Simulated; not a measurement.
# Sn2K6H4, a composed functional: a self-consistent calculation at fixed positions

Program: an electronic-structure code (development build), plane waves with its own PAW datasets. The cell is a known structure type with other elements put in, then strained and with its atoms displaced. It was generated, and needn't be a real material.

## Input

Lengths are in Å, energies in eV and positions fractional. Keys for the starting density, mixing and convergence are left out.

```yaml
crystal:
  lattice:
    - [4.874491, 6.202373, -0.013827]
    - [4.813752, -6.155014, 0.0166]
    - [-0.001633, 0.013968, -5.700843]
  atoms:
    - { symbol: Sn, position: [0.691179, 0.308455, 0.727763] }
    - { symbol: Sn, position: [0.298826, 0.697463, 0.248005] }
    - { symbol: K, position: [0.097232, 0.890407, 0.745465] }
    - { symbol: K, position: [0.871818, 0.094599, 0.266997] }
    - { symbol: K, position: [0.602483, 0.827516, 0.758193] }
    - { symbol: K, position: [0.418491, 0.202106, 0.259564] }
    - { symbol: K, position: [0.819984, 0.594334, 0.262015] }
    - { symbol: K, position: [0.179405, 0.397464, 0.75513] }
    - { symbol: H, position: [0.146761, 0.144289, 0.979211] }
    - { symbol: H, position: [0.840092, 0.856089, 0.496411] }
    - { symbol: H, position: [0.852442, 0.833788, 0.003322] }
    - { symbol: H, position: [0.149278, 0.134578, 0.518208] }
kpoints:
  mp_grid: { grid: [3, 3, 3], shift: [0.5, 0.0, 0.0] }
magnetization:
  spin_polarized: false
scf:
  occupations: { method: fermi_dirac }
  lower_state_search: "off"
hamiltonian:
  pseudopotentials: { kind: paw }
  xc:
    exchange: { pbe: { weight: 1.0, kappa: 0.914, mu: 0.1117 } }
    correlation: pbe
basis:
  ecutwfc: 420
```

## Result

- Free energy: -20977.1134 eV per cell, -1748.0928 eV per atom (its zero depends on the PAW datasets)
- Energy extrapolated to zero smearing: -20976.8684 eV per cell
- Valence electrons: 86
- k-points at the start of the run: 14
- Spin: not polarised

Electrons near each atom are the smooth valence density's integral over a sphere (radii in Å: Sn 1.40, K 1.40, H 0.66). The spheres may overlap, only waves up to 11 Å⁻¹ are summed, and the values aren't ionic charges.

| Atom | Electrons |
|---|---|
| Sn 1 | 12.09 |
| Sn 2 | 12.06 |
| K 3 | 7.93 |
| K 4 | 7.90 |
| K 5 | 7.88 |
| K 6 | 7.86 |
| K 7 | 7.88 |
| K 8 | 7.88 |
| H 9 | 0.59 |
| H 10 | 0.62 |
| H 11 | 0.61 |
| H 12 | 0.60 |

Long-wave Fourier components of the smooth valence density, as its integral over the cell times exp(-iG·r), in electrons:

| h k l | d, Å | Re | Im |
|---|---|---|---|
| 1 0 0 | 7.661 | -0.32 | 1.87 |
| 0 1 0 | 7.588 | -0.17 | -0.01 |
| 1 -1 0 | 6.178 | -5.54 | -0.91 |
| 0 0 1 | 5.701 | -2.88 | 0.18 |
| 1 1 0 | 4.844 | 11.3 | 3.63 |
| 1 0 1 | 4.579 | -6.57 | -1.35 |
| 1 0 -1 | 4.568 | 6.33 | -3.09 |
| 0 1 -1 | 4.566 | -7.85 | 1.35 |
| 0 1 1 | 4.550 | 7.58 | 2.89 |
| 1 -1 1 | 4.200 | 1.04 | 3.27 |
| 1 -1 -1 | 4.179 | 0.42 | 0.28 |
| 2 0 0 | 3.830 | -17.5 | -1.32 |
| 2 -1 0 | 3.804 | 16.5 | 0.56 |
| 0 2 0 | 3.794 | -16.9 | 2.57 |

This state isn't known to be the ground state.
